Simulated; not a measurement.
# SmCs, r2SCAN: a self-consistent calculation at fixed positions

Program: an electronic-structure code (development build), plane waves with its own PAW datasets. The cell is a known structure type with other elements put in, at an estimated volume. It was generated, and needn't be a real material.

## Input

Lengths are in Å, energies in eV and positions fractional. Keys for the starting density, mixing and convergence are left out.

```yaml
crystal:
  lattice:
    - [0.0, 3.48188, 3.48188]
    - [3.48188, 0.0, 3.48188]
    - [3.48188, 3.48188, 0.0]
  atoms:
    - { symbol: Sm, position: [0.0, 0.0, 0.0] }
    - { symbol: Cs, position: [0.5, 0.5, 0.5] }
kpoints:
  mp_grid: { grid: [5, 5, 5], shift: [0.0, 0.0, 0.0] }
magnetization:
  spin_polarized: false
scf:
  occupations: { method: fermi_dirac }
  lower_state_search: standard
hamiltonian:
  pseudopotentials: { kind: paw }
  xc: r2scan
basis:
  ecutwfc: 500
```

## Result

- Free energy: -13936.8472 eV per cell, -6968.4236 eV per atom (its zero depends on the PAW datasets)
- Energy extrapolated to zero smearing: -13936.7705 eV per cell
- Valence electrons: 25
- k-points at the start of the run: 63 (the crystal's symmetry wasn't imposed)
- Spin: not polarised

Electrons near each atom are the smooth valence density's integral over a sphere (radii in Å: Sm 1.40, Cs 1.40). The spheres may overlap, only waves up to 11 Å⁻¹ are summed, and the values aren't ionic charges.

| Atom | Electrons |
|---|---|
| Sm 1 | 13.73 |
| Cs 2 | 6.75 |

Long-wave Fourier components of the smooth valence density, as its integral over the cell times exp(-iG·r), in electrons:

| h k l | d, Å | Re | Im |
|---|---|---|---|
| 0 0 1 | 4.021 | 6.27 | 0.00 |
| 0 1 0 | 4.021 | 6.27 | 0.00 |
| 1 0 0 | 4.021 | 6.27 | 0.00 |
| 1 1 1 | 4.021 | 6.27 | 0.00 |
| 0 1 1 | 3.482 | 13.5 | 0.00 |
| 1 0 1 | 3.482 | 13.5 | 0.00 |
| 1 1 0 | 3.482 | 13.5 | 0.00 |
| 0 1 -1 | 2.462 | 8.94 | 0.00 |
| 1 0 -1 | 2.462 | 8.94 | 0.00 |
| 1 1 2 | 2.462 | 8.94 | 0.00 |
| 1 2 1 | 2.462 | 8.94 | 0.00 |
| 1 -1 0 | 2.462 | 8.94 | 0.00 |
| 2 1 1 | 2.462 | 8.94 | 0.00 |
| 0 1 2 | 2.100 | 4.84 | 0.00 |

This state isn't known to be the ground state.
